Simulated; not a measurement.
# Ga2Pt2Mn2CoBr2, r2SCAN: a self-consistent calculation at fixed positions

Program: an electronic-structure code (development build), plane waves with its own PAW datasets. The cell is a stack of two films. It was generated, and needn't be a real material.

## Input

Lengths are in Å, energies in eV and positions fractional. Keys for the starting density, mixing and convergence are left out.

```yaml
crystal:
  lattice:
    - [3.985393, 0.040246, 0.031014]
    - [-0.058999, -5.888108, 0.027895]
    - [0.059895, -0.036747, 7.685379]
  atoms:
    - { symbol: Ga, position: [0.830714, 0.22359, 0.411847] }
    - { symbol: Ga, position: [0.352418, 0.780112, 0.220956] }
    - { symbol: Pt, position: [0.865207, 0.74319, 0.424534] }
    - { symbol: Pt, position: [0.291288, 0.29583, 0.251533] }
    - { symbol: Mn, position: [0.795521, 0.960576, 0.061946] }
    - { symbol: Mn, position: [0.832971, 0.49403, 0.09471] }
    - { symbol: Co, position: [0.831777, 0.591854, 0.783984] }
    - { symbol: Br, position: [0.39432, 0.842809, 0.886614] }
    - { symbol: Br, position: [0.283201, 0.329396, 0.646097] }
kpoints:
  mp_grid: { grid: [5, 3, 3], shift: [0.5, 0.5, 0.5] }
magnetization:
  spin_polarized: false
scf:
  occupations: { method: methfessel_paxton, width: 0.2322 }
  lower_state_search: "off"
hamiltonian:
  pseudopotentials: { kind: paw }
  xc: r2scan
total_charge: -1
basis:
  ecutwfc: 500
```

## Result

- Free energy: -51161.0508 eV per cell, -5684.5612 eV per atom (its zero depends on the PAW datasets)
- Energy extrapolated to zero smearing: -51161.0478 eV per cell
- Valence electrons: 124
- k-points at the start of the run: 23
- Spin: not polarised

Electrons near each atom are the smooth valence density's integral over a sphere (radii in Å: Ga 1.40, Pt 1.40, Mn 1.40, Co 1.39, Br 1.40). The spheres may overlap, only waves up to 11 Å⁻¹ are summed, and the values aren't ionic charges.

| Atom | Electrons |
|---|---|
| Ga 1 | 12.32 |
| Ga 2 | 12.29 |
| Pt 3 | 16.95 |
| Pt 4 | 17.21 |
| Mn 5 | 14.56 |
| Mn 6 | 14.37 |
| Co 7 | 16.38 |
| Br 8 | 6.37 |
| Br 9 | 6.15 |

Long-wave Fourier components of the smooth valence density, as its integral over the cell times exp(-iG·r), in electrons:

| h k l | d, Å | Re | Im |
|---|---|---|---|
| 0 0 1 | 7.684 | 5.89 | -31.1 |
| 0 1 0 | 5.887 | -14.1 | 11.7 |
| 0 1 1 | 4.695 | -7.59 | -0.36 |
| 0 1 -1 | 4.651 | 9.57 | 16.4 |
| 1 0 0 | 3.984 | 16.4 | 25.4 |
| 0 0 2 | 3.842 | -11.0 | 2.96 |
| 1 0 1 | 3.560 | -13.6 | 6.74 |
| 1 0 -1 | 3.515 | 3.42 | 2.09 |
| 1 -1 0 | 3.331 | 5.24 | -8.80 |
| 1 1 0 | 3.269 | -22.7 | -2.54 |
| 0 1 2 | 3.232 | 11.8 | 3.11 |
| 0 1 -2 | 3.203 | 20.3 | 0.02 |
| 1 -1 1 | 3.065 | 7.42 | 0.59 |
| 1 -1 -1 | 3.048 | -19.3 | 1.70 |

This state isn't known to be the ground state.
